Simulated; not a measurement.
# Sm3Pd3Tl2, r2SCAN: a self-consistent calculation at fixed positions

Program: an electronic-structure code (development build), plane waves with its own PAW datasets. The cell is a crystal's, with a point defect. It was generated, and needn't be a real material.

## Input

Lengths are in Å, energies in eV and positions fractional. Keys for the starting density, mixing and convergence are left out.

```yaml
crystal:
  lattice:
    - [7.937156, 0.039273, -0.0595]
    - [-3.934566, 6.895048, 0.021958]
    - [-0.029357, -0.004439, 3.788704]
  atoms:
    - { symbol: Sm, position: [0.581422, 0.959916, 0.443182] }
    - { symbol: Sm, position: [0.410586, 0.406981, 0.54526] }
    - { symbol: Sm, position: [0.997939, 0.596907, 0.529355] }
    - { symbol: Pd, position: [0.011838, 0.001025, 0.464067] }
    - { symbol: Tl, position: [0.24357, 0.010479, 0.0436] }
    - { symbol: Tl, position: [0.729654, 0.745117, 0.960586] }
    - { symbol: Pd, position: [0.336793, 0.666239, 0.947686] }
    - { symbol: Pd, position: [0.654097, 0.343557, 0.999974] }
kpoints:
  mp_grid: { grid: [3, 3, 5], shift: [0.0, 0.0, 0.5] }
magnetization:
  spin_polarized: false
scf:
  occupations: { method: fermi_dirac }
  lower_state_search: standard
hamiltonian:
  pseudopotentials: { kind: paw }
  xc: r2scan
basis:
  ecutwfc: 500
```

## Result

- Free energy: -68637.4891 eV per cell, -8579.6861 eV per atom (its zero depends on the PAW datasets)
- Energy extrapolated to zero smearing: -68637.2245 eV per cell
- Valence electrons: 128
- k-points at the start of the run: 23
- Spin: not polarised

Electrons near each atom are the smooth valence density's integral over a sphere (radii in Å: Sm 1.40, Pd 1.40, Tl 1.40). The spheres may overlap, only waves up to 11 Å⁻¹ are summed, and the values aren't ionic charges.

| Atom | Electrons |
|---|---|
| Sm 1 | 13.71 |
| Sm 2 | 13.74 |
| Sm 3 | 13.66 |
| Pd 4 | 17.39 |
| Tl 5 | 11.52 |
| Tl 6 | 11.49 |
| Pd 7 | 17.39 |
| Pd 8 | 17.31 |

Long-wave Fourier components of the smooth valence density, as its integral over the cell times exp(-iG·r), in electrons:

| h k l | d, Å | Re | Im |
|---|---|---|---|
| 0 1 0 | 6.914 | 0.56 | 14.8 |
| 1 0 0 | 6.913 | -12.5 | -2.25 |
| 1 -1 0 | 6.854 | 7.57 | -11.0 |
| 1 1 0 | 4.003 | 18.0 | 7.22 |
| 1 -2 0 | 3.969 | 32.7 | 9.69 |
| 2 -1 0 | 3.968 | 15.8 | -14.4 |
| 0 0 1 | 3.788 | -0.26 | 2.37 |
| 0 2 0 | 3.457 | 17.3 | 3.54 |
| 2 0 0 | 3.456 | 5.75 | -4.48 |
| 2 -2 0 | 3.427 | 9.66 | -4.74 |
| 1 0 -1 | 3.342 | -22.4 | 4.43 |
| 1 -1 -1 | 3.333 | -6.97 | -7.97 |
| 0 1 -1 | 3.325 | -7.25 | 18.1 |
| 0 1 1 | 3.319 | -15.8 | -9.67 |

This state isn't known to be the ground state.
